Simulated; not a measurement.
# NPr, a composed functional: a self-consistent calculation at fixed positions

Program: an electronic-structure code (development build), plane waves with its own PAW datasets. The cell is strained, with displaced atoms. It was generated, and needn't be a real material.

## Input

Lengths are in Å, energies in eV and positions fractional. Keys for the starting density, mixing and convergence are left out.

```yaml
crystal:
  lattice:
    - [0.010638, 2.616135, 2.640254]
    - [2.619972, 0.007153, 2.643739]
    - [2.612797, 2.612445, 0.014328]
  atoms:
    - { symbol: "N", position: [0.540304, 0.430074, 0.488128] }
    - { symbol: Pr, position: [0.964426, 0.05339, 0.969566] }
kpoints:
  mp_grid: { grid: [6, 6, 6], shift: [0.5, 0.0, 0.5] }
magnetization:
  spin_polarized: true
scf:
  occupations: { method: fermi_dirac }
hamiltonian:
  pseudopotentials: { kind: paw }
  xc: { exchange: { pbe: 0.67, b88: 0.33 }, correlation: pbe }
basis:
  ecutwfc: 420
```

## Result

- Free energy: -7330.0831 eV per cell, -3665.0416 eV per atom (its zero depends on the PAW datasets)
- Energy extrapolated to zero smearing: -7329.9996 eV per cell
- Valence electrons: 18
- k-points at the start of the run: 108
- Spin: collinear
- Total spin moment of the cell: about 2.0 μB

Electrons near each atom are the smooth valence density's integral over a sphere (radii in Å: N 1.02, Pr 1.40). The spheres may overlap, only waves up to 11 Å⁻¹ are summed, and the values aren't ionic charges. The spin moments are the program's own, from other spheres that don't overlap.

| Atom | Electrons | Spin moment, μB |
|---|---|---|
| N 1 | 4.74 | -0.12 |
| Pr 2 | 10.50 | 1.81 |

Long-wave Fourier components of the smooth valence density, as its integral over the cell times exp(-iG·r), in electrons:

| h k l | d, Å | Re | Im |
|---|---|---|---|
| 1 1 1 | 3.036 | 2.29 | -0.46 |
| 0 1 0 | 3.025 | 2.19 | -3.40 |
| 1 0 0 | 3.020 | 2.14 | 2.15 |
| 0 0 1 | 3.014 | 2.06 | 0.81 |
| 1 1 0 | 2.635 | 7.62 | 0.08 |
| 0 1 1 | 2.611 | 7.13 | 0.89 |
| 1 0 1 | 2.611 | 7.15 | 1.25 |
| 1 2 1 | 1.861 | 3.13 | 0.65 |
| 2 1 1 | 1.858 | 3.50 | 0.56 |
| 0 1 -1 | 1.851 | 3.18 | -0.30 |
| 1 0 -1 | 1.848 | 3.43 | -0.49 |
| 1 1 2 | 1.847 | 3.34 | 1.04 |
| 1 -1 0 | 1.845 | 2.83 | -0.14 |
| 2 2 1 | 1.591 | -0.16 | -0.54 |

This state isn't known to be the ground state. An open f shell has many self-consistent states, and a run often ends in a higher one.
